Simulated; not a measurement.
# Hg3SO4F, r2SCAN: a self-consistent calculation at fixed positions

Program: an electronic-structure code (development build), plane waves with its own PAW datasets. The cell is a known structure type with other elements put in, at an estimated volume. It was generated, and needn't be a real material.

## Input

Lengths are in Å, energies in eV and positions fractional. Keys for the starting density, mixing and convergence are left out.

```yaml
crystal:
  lattice:
    - [4.986101, 0.0, 0.0]
    - [-0.156621, 4.983642, 0.0]
    - [-0.156621, -0.161621, 4.981018]
  atoms:
    - { symbol: Hg, position: [0.5, 0.5, 0.0] }
    - { symbol: Hg, position: [0.0, 0.5, 0.5] }
    - { symbol: Hg, position: [0.5, 0.0, 0.5] }
    - { symbol: S, position: [0.496, 0.496, 0.496] }
    - { symbol: O, position: [0.315, 0.315, 0.315] }
    - { symbol: O, position: [0.671, 0.671, 0.325] }
    - { symbol: O, position: [0.325, 0.671, 0.671] }
    - { symbol: O, position: [0.671, 0.325, 0.671] }
    - { symbol: F, position: [0.0, 0.0, 0.0] }
kpoints:
  mp_grid: { grid: [4, 4, 4], shift: [0.0, 0.0, 0.0] }
magnetization:
  spin_polarized: false
scf:
  occupations: { method: fermi_dirac, width: 0.1064 }
  lower_state_search: "off"
hamiltonian:
  pseudopotentials: { kind: paw }
  xc: r2scan
basis:
  ecutwfc: 500
```

## Result

- Free energy: -45447.7789 eV per cell, -5049.7532 eV per atom (its zero depends on the PAW datasets)
- Energy extrapolated to zero smearing: -45447.7423 eV per cell
- Valence electrons: 97
- k-points at the start of the run: 13
- Spin: not polarised

Electrons near each atom are the smooth valence density's integral over a sphere (radii in Å: Hg 1.40, S 1.32, O 0.95, F 0.96). The spheres may overlap, only waves up to 11 Å⁻¹ are summed, and the values aren't ionic charges.

| Atom | Electrons |
|---|---|
| Hg 1 | 19.29 |
| Hg 2 | 19.29 |
| Hg 3 | 19.29 |
| S 4 | 10.04 |
| O 5 | 6.07 |
| O 6 | 6.12 |
| O 7 | 6.12 |
| O 8 | 6.12 |
| F 9 | 6.63 |

Long-wave Fourier components of the smooth valence density, as its integral over the cell times exp(-iG·r), in electrons:

| h k l | d, Å | Re | Im |
|---|---|---|---|
| 1 0 0 | 4.981 | -23.5 | -0.38 |
| 0 0 1 | 4.981 | -23.5 | -0.38 |
| 0 1 0 | 4.981 | -23.5 | -0.38 |
| 1 -1 0 | 3.581 | -0.97 | 0.00 |
| 0 1 -1 | 3.581 | -0.97 | 0.00 |
| 1 0 -1 | 3.581 | -0.97 | 0.00 |
| 1 0 1 | 3.466 | -1.41 | -0.13 |
| 1 1 0 | 3.466 | -1.41 | -0.13 |
| 0 1 1 | 3.466 | -1.41 | -0.13 |
| 1 1 -1 | 2.907 | 38.6 | -11.9 |
| 1 -1 1 | 2.907 | 38.6 | -11.9 |
| 1 -1 -1 | 2.907 | 38.6 | 11.9 |
| 1 1 1 | 2.787 | 36.4 | 12.0 |
| 2 0 0 | 2.490 | 29.0 | -0.41 |

This state isn't known to be the ground state.
